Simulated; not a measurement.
# Sn2S2Ni3, PBE0: a self-consistent calculation at fixed positions

Program: an electronic-structure code (development build), plane waves with its own PAW datasets. The cell is strained, with displaced atoms. It was generated, and needn't be a real material.

## Input

Lengths are in Å, energies in eV and positions fractional. Keys for the starting density, mixing and convergence are left out.

```yaml
crystal:
  lattice:
    - [5.282095, 0.022595, -0.051867]
    - [2.606275, 4.627703, -0.022462]
    - [2.550341, 1.531406, 4.512027]
  atoms:
    - { symbol: Sn, position: [0.517068, 0.501625, 0.519139] }
    - { symbol: S, position: [0.190701, 0.23208, 0.222445] }
    - { symbol: S, position: [0.770816, 0.768794, 0.800606] }
    - { symbol: Sn, position: [0.980758, 0.985022, 0.051814] }
    - { symbol: Ni, position: [0.016404, 0.486114, 0.490231] }
    - { symbol: Ni, position: [0.505158, 0.979309, 0.494872] }
    - { symbol: Ni, position: [0.485934, 0.523624, 0.978302] }
kpoints:
  mp_grid: { grid: [3, 3, 2], shift: [0, 0, 0] }
magnetization:
  spin_polarized: false
scf:
  occupations: { method: fermi_dirac, width: 0.0418 }
hamiltonian:
  pseudopotentials: { kind: paw }
  xc: pbe0
basis:
  ecutwfc: 420
```

## Result

The hybrid ran on the mesh above. Its free energy and density were then corrected to a 4×4×4 mesh, by adding the change that a PBE run showed between the two meshes.

- Free energy: -31376.4900 eV per cell, -4482.3557 eV per atom (its zero depends on the PAW datasets)
- Valence electrons: 94
- k-points at the start of the run: 10
- Spin: not polarised

Electrons near each atom are the smooth valence density's integral over a sphere (radii in Å: Sn 1.40, S 1.32, Ni 1.38). The spheres may overlap, only waves up to 11 Å⁻¹ are summed, and the values aren't ionic charges.

| Atom | Electrons |
|---|---|
| Sn 1 | 12.27 |
| S 2 | 5.67 |
| S 3 | 5.61 |
| Sn 4 | 12.24 |
| Ni 5 | 18.25 |
| Ni 6 | 18.17 |
| Ni 7 | 18.21 |

Long-wave Fourier components of the smooth valence density, as its integral over the cell times exp(-iG·r), in electrons:

| h k l | d, Å | Re | Im |
|---|---|---|---|
| 0 0 1 | 4.536 | -14.4 | -1.57 |
| 1 0 0 | 4.379 | -13.7 | 0.15 |
| 0 1 0 | 4.376 | -14.7 | 4.11 |
| 1 1 1 | 4.306 | 42.2 | 5.03 |
| 1 1 0 | 3.843 | -2.58 | -1.99 |
| 0 1 1 | 3.814 | -2.71 | -3.01 |
| 1 0 1 | 3.767 | -2.03 | -7.14 |
| 1 0 -1 | 2.762 | 5.69 | 6.14 |
| 0 1 -1 | 2.743 | 6.08 | 6.90 |
| 1 1 2 | 2.698 | 3.30 | -6.59 |
| 1 -1 0 | 2.663 | 5.66 | 7.57 |
| 1 2 1 | 2.655 | 4.17 | 0.80 |
| 2 1 1 | 2.640 | 3.94 | -5.96 |
| 1 1 -1 | 2.366 | 34.9 | 0.80 |

This state isn't known to be the ground state.
